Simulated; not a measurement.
# Sb2PrNi2, PBE: a self-consistent calculation at fixed positions

Program: an electronic-structure code (development build), plane waves with its own PAW datasets. The cell is strained, with displaced atoms. It was generated, and needn't be a real material.

## Input

Lengths are in Å, energies in eV and positions fractional. Keys for the starting density, mixing and convergence are left out.

```yaml
crystal:
  lattice:
    - [-0.028227, 4.385346, 0.001925]
    - [4.384372, -0.028227, 0.015316]
    - [2.160705, 2.176377, -4.959224]
  atoms:
    - { symbol: Sb, position: [0.371571, 0.357963, 0.179476] }
    - { symbol: Sb, position: [0.695424, 0.636917, 0.755305] }
    - { symbol: Pr, position: [0.005341, 0.05257, 0.97697] }
    - { symbol: Ni, position: [0.65074, 0.269363, 0.501922] }
    - { symbol: Ni, position: [0.289742, 0.774296, 0.470575] }
kpoints:
  mp_grid: { grid: [5, 5, 4], shift: [0.5, 0.5, 0.0] }
magnetization:
  spin_polarized: true
scf:
  occupations: { method: fermi_dirac }
hamiltonian:
  pseudopotentials: { kind: paw }
  xc: pbe
basis:
  ecutwfc: 420
```

## Result

- Free energy: -31581.7272 eV per cell, -6316.3454 eV per atom (its zero depends on the PAW datasets)
- Energy extrapolated to zero smearing: -31581.6103 eV per cell
- Valence electrons: 79
- k-points at the start of the run: 51
- Spin: collinear
- Total spin moment of the cell: about 2.1 μB

Electrons near each atom are the smooth valence density's integral over a sphere (radii in Å: Sb 1.40, Pr 1.40, Ni 1.38). The spheres may overlap, only waves up to 11 Å⁻¹ are summed, and the values aren't ionic charges. The spin moments are the program's own, from other spheres that don't overlap.

| Atom | Electrons | Spin moment, μB |
|---|---|---|
| Sb 1 | 13.78 | -0.01 |
| Sb 2 | 13.76 | -0.01 |
| Pr 3 | 10.55 | 2.03 |
| Ni 4 | 17.62 | -0.06 |
| Ni 5 | 17.73 | -0.05 |

Long-wave Fourier components of the smooth valence density, as the integral over the cell of the density times exp(-iG·r), in electrons:

| h k l | d, Å | Re | Im |
|---|---|---|---|
| 0 0 1 | 4.968 | -17.3 | -0.28 |
| 0 1 0 | 4.021 | -6.01 | -2.89 |
| 1 0 0 | 4.013 | -16.0 | -0.31 |
| 1 0 1 | 4.010 | -3.08 | 3.75 |
| 0 1 1 | 4.001 | -8.78 | -5.89 |
| 1 -1 0 | 3.120 | -0.71 | -10.4 |
| 1 1 1 | 3.081 | -4.69 | -4.66 |
| 0 1 -1 | 2.651 | 10.5 | -3.28 |
| 1 -1 1 | 2.648 | 32.3 | 11.6 |
| 1 0 -1 | 2.644 | 27.7 | -3.99 |
| 1 0 2 | 2.642 | -0.11 | -0.74 |
| 1 -1 -1 | 2.637 | 27.4 | 5.32 |
| 0 1 2 | 2.634 | 3.00 | 1.02 |
| 1 1 0 | 2.625 | 22.1 | 0.50 |

This state isn't known to be the ground state. An open f shell has many self-consistent states, and a run often ends in a higher one.
